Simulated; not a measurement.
# SnF4, a composed functional: a self-consistent calculation at fixed positions

Program: an electronic-structure code (development build), plane waves with its own PAW datasets. The cell matches entry 1528582 of the Crystallography Open Database, at 1.039 times its volume per atom.

## Input

Lengths are in Å, energies in eV and positions fractional. Keys for the starting density, mixing and convergence are left out.

```yaml
crystal:
  lattice:
    - [-2.05104183, 2.05104183, 4.01599054]
    - [2.05104183, -2.05104183, 4.01599054]
    - [2.05104183, 2.05104183, -4.01599054]
  atoms:
    - { symbol: Sn, position: [0.0, 0.0, 0.0] }
    - { symbol: F, position: [0.237, 0.237, 0.0] }
    - { symbol: F, position: [0.763, 0.763, 0.0] }
    - { symbol: F, position: [0.5, 0.0, 0.5] }
    - { symbol: F, position: [0.0, 0.5, 0.5] }
kpoints:
  mp_grid: { grid: [5, 5, 6], shift: [0.5, 0.5, 0.0] }
magnetization:
  spin_polarized: false
scf:
  occupations: { method: fermi_dirac }
  lower_state_search: "off"
hamiltonian:
  pseudopotentials: { kind: paw }
  xc: { exchange: { slater: 0.77, b88: 0.23 }, correlation: pbe }
basis:
  ecutwfc: 420
```

## Result

- Free energy: -9035.3243 eV per cell, -1807.0649 eV per atom (its zero depends on the PAW datasets)
- Energy extrapolated to zero smearing: -9035.3243 eV per cell
- Valence electrons: 42
- k-points at the start of the run: 48
- Spin: not polarised

Electrons near each atom are the smooth valence density's integral over a sphere (radii in Å: Sn 1.40, F 0.96). The spheres may overlap, only waves up to 11 Å⁻¹ are summed, and the values aren't ionic charges.

| Atom | Electrons |
|---|---|
| Sn 1 | 12.80 |
| F 2 | 6.67 |
| F 3 | 6.67 |
| F 4 | 6.71 |
| F 5 | 6.71 |

Long-wave Fourier components of the smooth valence density, as its integral over the cell times exp(-iG·r), in electrons:

| h k l | d, Å | Re | Im |
|---|---|---|---|
| 1 1 -1 | 4.016 | 9.65 | 0.00 |
| 0 1 0 | 3.653 | 10.1 | 0.00 |
| 0 1 -1 | 3.653 | 10.1 | 0.00 |
| 1 0 0 | 3.653 | 10.1 | 0.00 |
| 1 0 -1 | 3.653 | 10.1 | 0.00 |
| 0 0 1 | 2.901 | 7.77 | 0.00 |
| 1 -1 0 | 2.901 | 7.77 | 0.00 |
| 0 2 -1 | 2.351 | -11.9 | 0.00 |
| 1 1 0 | 2.351 | -11.9 | 0.00 |
| 1 1 -2 | 2.351 | -11.9 | 0.00 |
| 2 0 -1 | 2.351 | -11.9 | 0.00 |
| 1 2 -2 | 2.242 | 3.86 | 0.00 |
| 1 2 -1 | 2.242 | 3.86 | 0.00 |
| 2 1 -2 | 2.242 | 3.86 | 0.00 |

This state isn't known to be the ground state.
